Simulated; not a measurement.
# GdH2, a composed functional: a self-consistent calculation at fixed positions

Program: an electronic-structure code (development build), plane waves with its own PAW datasets. The cell is a known structure type with other elements put in, at an estimated volume. It was generated, and needn't be a real material.

## Input

Lengths are in Å, energies in eV and positions fractional. Keys for the starting density, mixing and convergence are left out.

```yaml
crystal:
  lattice:
    - [0.0, 2.585348, 2.585348]
    - [2.585348, 0.0, 2.585348]
    - [2.585348, 2.585348, 0.0]
  atoms:
    - { symbol: Gd, position: [0.0, 0.0, 0.0] }
    - { symbol: H, position: [0.25, 0.25, 0.25] }
    - { symbol: H, position: [0.75, 0.75, 0.75] }
kpoints:
  mp_grid: { grid: [6, 6, 6], shift: [0.0, 0.0, 0.0] }
magnetization:
  spin_polarized: false
scf:
  occupations: { method: cold, width: 0.0191 }
  lower_state_search: "off"
hamiltonian:
  pseudopotentials: { kind: paw }
  xc: { exchange: slater, correlation: pbe }
basis:
  ecutwfc: 420
```

## Result

- Free energy: -9078.2208 eV per cell, -3026.0736 eV per atom (its zero depends on the PAW datasets)
- Energy extrapolated to zero smearing: -9078.2211 eV per cell
- Valence electrons: 20
- k-points at the start of the run: 16
- Spin: not polarised

Electrons near each atom are the smooth valence density's integral over a sphere (radii in Å: Gd 1.40, H 0.66). The spheres may overlap, only waves up to 11 Å⁻¹ are summed, and the values aren't ionic charges.

| Atom | Electrons |
|---|---|
| Gd 1 | 15.91 |
| H 2 | 0.65 |
| H 3 | 0.65 |

Long-wave Fourier components of the smooth valence density, as its integral over the cell times exp(-iG·r), in electrons:

| h k l | d, Å | Re | Im |
|---|---|---|---|
| 0 0 1 | 2.985 | 10.4 | 0.00 |
| 0 1 0 | 2.985 | 10.4 | 0.00 |
| 1 0 0 | 2.985 | 10.4 | 0.00 |
| 1 1 1 | 2.985 | 10.4 | 0.00 |
| 0 1 1 | 2.585 | 7.89 | 0.00 |
| 1 0 1 | 2.585 | 7.89 | 0.00 |
| 1 1 0 | 2.585 | 7.89 | 0.00 |
| 0 1 -1 | 1.828 | 6.41 | 0.00 |
| 1 0 -1 | 1.828 | 6.41 | 0.00 |
| 1 1 2 | 1.828 | 6.41 | 0.00 |
| 1 2 1 | 1.828 | 6.41 | 0.00 |
| 1 -1 0 | 1.828 | 6.41 | 0.00 |
| 2 1 1 | 1.828 | 6.41 | 0.00 |
| 0 1 2 | 1.559 | 4.01 | 0.00 |

This state isn't known to be the ground state.
